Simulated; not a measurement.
# La2Co2O3Se2, PBE: a self-consistent calculation at fixed positions

Program: an electronic-structure code (development build), plane waves with its own PAW datasets. The cell is strained, with displaced atoms. It was generated, and needn't be a real material.

## Input

Lengths are in Å, energies in eV and positions fractional. Keys for the starting density, mixing and convergence are left out.

```yaml
crystal:
  lattice:
    - [0.013069, 4.143158, -0.162034]
    - [4.165873, 0.013069, -0.072298]
    - [2.25312, 2.444885, -9.371341]
  atoms:
    - { symbol: La, position: [0.679029, 0.684236, 0.632624] }
    - { symbol: La, position: [0.310556, 0.323627, 0.367556] }
    - { symbol: Co, position: [0.004465, 0.494862, 0.004875] }
    - { symbol: Co, position: [0.500325, 0.991015, 0.998635] }
    - { symbol: O, position: [0.251122, 0.75408, 0.501349] }
    - { symbol: O, position: [0.734696, 0.234103, 0.504361] }
    - { symbol: O, position: [0.503024, 0.496873, 0.000337] }
    - { symbol: Se, position: [0.09318, 0.088756, 0.806179] }
    - { symbol: Se, position: [0.90716, 0.908386, 0.191365] }
kpoints:
  mp_grid: { grid: [5, 5, 2], shift: [0.5, 0.5, 0.5] }
magnetization:
  spin_polarized: false
scf:
  occupations: { method: gaussian, width: 0.2016 }
  lower_state_search: "off"
hamiltonian:
  pseudopotentials: { kind: paw }
  xc: pbe
basis:
  ecutwfc: 420
```

## Result

- Free energy: -35400.9229 eV per cell, -3933.4359 eV per atom (its zero depends on the PAW datasets)
- Energy extrapolated to zero smearing: -35400.8134 eV per cell
- Valence electrons: 106
- k-points at the start of the run: 25
- Spin: not polarised

Electrons near each atom are the smooth valence density's integral over a sphere (radii in Å: La 1.40, Co 1.39, O 0.95, Se 1.40). The spheres may overlap, only waves up to 11 Å⁻¹ are summed, and the values aren't ionic charges.

| Atom | Electrons |
|---|---|
| La 1 | 8.25 |
| La 2 | 8.20 |
| Co 3 | 16.37 |
| Co 4 | 16.38 |
| O 5 | 5.68 |
| O 6 | 5.69 |
| O 7 | 5.56 |
| Se 8 | 15.00 |
| Se 9 | 15.02 |

Long-wave Fourier components of the smooth valence density, as its integral over the cell times exp(-iG·r), in electrons:

| h k l | d, Å | Re | Im |
|---|---|---|---|
| 0 0 1 | 9.229 | 24.6 | -0.06 |
| 0 0 2 | 4.614 | 24.2 | -1.38 |
| 1 0 1 | 4.103 | 11.1 | -0.83 |
| 0 1 1 | 4.092 | 10.1 | 1.25 |
| 0 1 0 | 4.032 | 12.0 | 0.60 |
| 1 0 0 | 3.968 | 10.8 | -0.47 |
| 1 0 2 | 3.563 | -1.71 | -1.08 |
| 0 1 2 | 3.505 | -1.52 | 0.90 |
| 0 1 -1 | 3.394 | -0.99 | -0.58 |
| 1 0 -1 | 3.313 | -0.37 | 0.63 |
| 0 0 3 | 3.076 | 7.66 | -0.84 |
| 1 1 1 | 2.940 | -0.22 | -0.64 |
| 1 -1 0 | 2.927 | -0.29 | 1.47 |
| 1 1 2 | 2.868 | -10.3 | 0.33 |

This state isn't known to be the ground state.
